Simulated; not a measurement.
# Bi4Ag4Eu4, PBE: a self-consistent calculation at fixed positions

Program: an electronic-structure code (development build), plane waves with its own PAW datasets. The cell is strained, with displaced atoms. It was generated, and needn't be a real material.

## Input

Lengths are in Å, energies in eV and positions fractional. Keys for the starting density, mixing and convergence are left out.

```yaml
crystal:
  lattice:
    - [7.46947, 4.2421, 0.119622]
    - [-2.470234, 4.20817, -0.012042]
    - [5.079716, 0.057189, 8.401462]
  atoms:
    - { symbol: Bi, position: [0.0651, 0.632594, 0.234925] }
    - { symbol: Bi, position: [0.523857, 0.10194, 0.23473] }
    - { symbol: Bi, position: [0.417449, 0.893703, 0.744442] }
    - { symbol: Bi, position: [0.903817, 0.432171, 0.781043] }
    - { symbol: Ag, position: [0.255736, 0.418737, 0.758229] }
    - { symbol: Ag, position: [0.840225, 0.94416, 0.758936] }
    - { symbol: Ag, position: [0.178851, 0.106267, 0.260532] }
    - { symbol: Ag, position: [0.682213, 0.620169, 0.262895] }
    - { symbol: Eu, position: [0.00908, 0.99904, 0.015119] }
    - { symbol: Eu, position: [0.502209, 0.535301, 0.990239] }
    - { symbol: Eu, position: [0.236668, 0.811576, 0.526346] }
    - { symbol: Eu, position: [0.744673, 0.268855, 0.486851] }
kpoints:
  mp_grid: { grid: [3, 4, 2], shift: [0.0, 0.5, 0.5] }
magnetization:
  spin_polarized: false
scf:
  occupations: { method: fermi_dirac }
  lower_state_search: "off"
hamiltonian:
  pseudopotentials: { kind: paw }
  xc: pbe
basis:
  ecutwfc: 420
```

## Result

- Free energy: -114991.6892 eV per cell, -9582.6408 eV per atom (its zero depends on the PAW datasets)
- Energy extrapolated to zero smearing: -114989.8441 eV per cell
- Valence electrons: 204
- k-points at the start of the run: 12
- Spin: not polarised

Electrons near each atom are the smooth valence density's integral over a sphere (radii in Å: Bi 1.40, Ag 1.40, Eu 1.40). The spheres may overlap, only waves up to 11 Å⁻¹ are summed, and the values aren't ionic charges.

| Atom | Electrons |
|---|---|
| Bi 1 | 13.02 |
| Bi 2 | 12.95 |
| Bi 3 | 12.99 |
| Bi 4 | 13.13 |
| Ag 5 | 18.12 |
| Ag 6 | 18.27 |
| Ag 7 | 18.20 |
| Ag 8 | 18.02 |
| Eu 9 | 14.72 |
| Eu 10 | 14.73 |
| Eu 11 | 14.71 |
| Eu 12 | 14.66 |

Long-wave Fourier components of the smooth valence density, as its integral over the cell times exp(-iG·r), in electrons:

| h k l | d, Å | Re | Im |
|---|---|---|---|
| 0 0 1 | 8.333 | 4.24 | 0.65 |
| 1 0 1 | 7.721 | 4.68 | 6.77 |
| 1 0 0 | 7.548 | 8.34 | -5.59 |
| 1 0 2 | 4.724 | -16.0 | 5.50 |
| 0 1 -1 | 4.688 | -4.26 | 6.16 |
| 0 1 0 | 4.677 | 5.71 | 4.82 |
| 1 0 -1 | 4.606 | -0.43 | -5.75 |
| 2 0 1 | 4.293 | -17.0 | -7.65 |
| 1 -1 1 | 4.268 | -0.77 | -0.92 |
| 1 1 0 | 4.216 | 15.7 | -10.5 |
| 0 0 2 | 4.167 | -53.5 | 4.23 |
| 2 0 2 | 3.860 | 11.7 | -9.42 |
| 1 -1 2 | 3.827 | -10.8 | 1.36 |
| 1 1 1 | 3.777 | -21.8 | 11.0 |

This state isn't known to be the ground state.
